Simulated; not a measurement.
# KCl, PBE: a self-consistent calculation at fixed positions

Program: an electronic-structure code (development build), plane waves with its own PAW datasets. The cell is a crystal's, with a point defect. It was generated, and needn't be a real material.

## Input

Lengths are in Å, energies in eV and positions fractional. Keys for the starting density, mixing and convergence are left out.

```yaml
crystal:
  lattice:
    - [0.070287, 3.195397, 3.205516]
    - [3.255156, -0.049666, 3.325469]
    - [3.179658, 3.239853, 0.025831]
  atoms:
    - { symbol: K, position: [0.021973, 0.978733, 0.933766] }
    - { symbol: Cl, position: [0.509973, 0.533669, 0.557862] }
kpoints:
  mp_grid: { grid: [5, 5, 5], shift: [0.0, 0.0, 0.0] }
magnetization:
  spin_polarized: false
scf:
  occupations: { method: fermi_dirac }
  lower_state_search: "off"
hamiltonian:
  pseudopotentials: { kind: paw }
  xc: pbe
basis:
  ecutwfc: 420
```

## Result

- Free energy: -2620.8894 eV per cell, -1310.4447 eV per atom (its zero depends on the PAW datasets)
- Energy extrapolated to zero smearing: -2620.8894 eV per cell
- Valence electrons: 16
- k-points at the start of the run: 63
- Spin: not polarised

Electrons near each atom are the smooth valence density's integral over a sphere (radii in Å: K 1.40, Cl 1.28). The spheres may overlap, only waves up to 11 Å⁻¹ are summed, and the values aren't ionic charges.

| Atom | Electrons |
|---|---|
| K 1 | 7.88 |
| Cl 2 | 6.25 |

Long-wave Fourier components of the smooth valence density, as its integral over the cell times exp(-iG·r), in electrons:

| h k l | d, Å | Re | Im |
|---|---|---|---|
| 0 1 0 | 3.818 | 1.37 | 1.80 |
| 1 1 1 | 3.742 | 1.77 | 5.18 |
| 0 0 1 | 3.700 | 1.15 | 4.05 |
| 1 0 0 | 3.634 | 1.32 | -0.52 |
| 1 1 0 | 3.249 | 9.26 | -1.11 |
| 1 0 1 | 3.241 | 8.82 | -0.17 |
| 0 1 1 | 3.180 | 7.79 | 0.64 |
| 0 1 -1 | 2.329 | 5.78 | -0.73 |
| 1 2 1 | 2.326 | 4.66 | 0.34 |
| 1 -1 0 | 2.271 | 5.51 | -0.66 |
| 1 1 2 | 2.269 | 3.56 | 0.98 |
| 2 1 1 | 2.262 | 5.04 | -0.31 |
| 1 0 -1 | 2.223 | 4.83 | -1.28 |
| 1 2 0 | 1.996 | 1.74 | 1.01 |

This state isn't known to be the ground state.
